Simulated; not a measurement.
# F6Na2Ni2, r2SCAN: a self-consistent calculation at fixed positions

Program: an electronic-structure code (development build), plane waves with its own PAW datasets. The cell is strained, with displaced atoms. It was generated, and needn't be a real material.

## Input

Lengths are in Å, energies in eV and positions fractional. Keys for the starting density, mixing and convergence are left out.

```yaml
crystal:
  lattice:
    - [2.821082, -0.075104, -0.079568]
    - [1.535355, -5.002295, -0.160428]
    - [0.194614, -0.177559, -7.386973]
  atoms:
    - { symbol: F, position: [0.8751, 0.206634, 0.754412] }
    - { symbol: F, position: [0.07397, 0.780206, 0.265769] }
    - { symbol: F, position: [0.68736, 0.735398, 0.980817] }
    - { symbol: F, position: [0.369402, 0.27794, 0.44546] }
    - { symbol: F, position: [0.415352, 0.239588, 0.060809] }
    - { symbol: F, position: [0.592306, 0.761457, 0.541977] }
    - { symbol: Na, position: [0.277051, 0.496018, 0.718865] }
    - { symbol: Na, position: [0.744789, 0.508574, 0.261567] }
    - { symbol: Ni, position: [0.019464, 0.978935, 0.98066] }
    - { symbol: Ni, position: [0.058104, 0.974763, 0.513295] }
kpoints:
  mp_grid: { grid: [7, 4, 3], shift: [0.0, 0.5, 0.5] }
magnetization:
  spin_polarized: false
scf:
  occupations: { method: gaussian, width: 0.0132 }
  lower_state_search: "off"
hamiltonian:
  pseudopotentials: { kind: paw }
  xc: r2scan
basis:
  ecutwfc: 500
```

## Result

- Free energy: -19527.3953 eV per cell, -1952.7395 eV per atom (its zero depends on the PAW datasets)
- Energy extrapolated to zero smearing: -19527.3944 eV per cell
- Valence electrons: 96
- k-points at the start of the run: 42
- Spin: not polarised

Electrons near each atom are the smooth valence density's integral over a sphere (radii in Å: F 0.96, Na 1.40, Ni 1.38). The spheres may overlap, only waves up to 11 Å⁻¹ are summed, and the values aren't ionic charges.

| Atom | Electrons |
|---|---|
| F 1 | 6.79 |
| F 2 | 6.78 |
| F 3 | 6.79 |
| F 4 | 6.75 |
| F 5 | 6.73 |
| F 6 | 6.96 |
| Na 7 | 8.80 |
| Na 8 | 8.97 |
| Ni 9 | 18.08 |
| Ni 10 | 18.69 |

Long-wave Fourier components of the smooth valence density, as the integral over the cell of the density times exp(-iG·r), in electrons:

| h k l | d, Å | Re | Im |
|---|---|---|---|
| 0 0 1 | 7.373 | -2.68 | 1.01 |
| 0 1 0 | 4.956 | 17.9 | 4.89 |
| 0 1 1 | 4.204 | 7.97 | 3.02 |
| 0 1 -1 | 4.028 | -3.29 | -4.92 |
| 0 0 2 | 3.686 | 22.7 | -1.01 |
| 0 1 2 | 3.025 | 35.9 | 7.15 |
| 0 1 -2 | 2.894 | 35.0 | 3.72 |
| 1 1 0 | 2.744 | 20.3 | 0.94 |
| 1 0 0 | 2.674 | 17.4 | -3.55 |
| 1 1 1 | 2.628 | -2.81 | 8.81 |
| 1 0 1 | 2.544 | 5.39 | 9.21 |
| 1 1 -1 | 2.520 | 0.11 | -2.54 |
| 1 0 -1 | 2.484 | -1.69 | 4.78 |
| 0 2 0 | 2.478 | 7.92 | 6.91 |

This state isn't known to be the ground state. Spin polarisation was switched off, and a magnetic state may lie much lower.
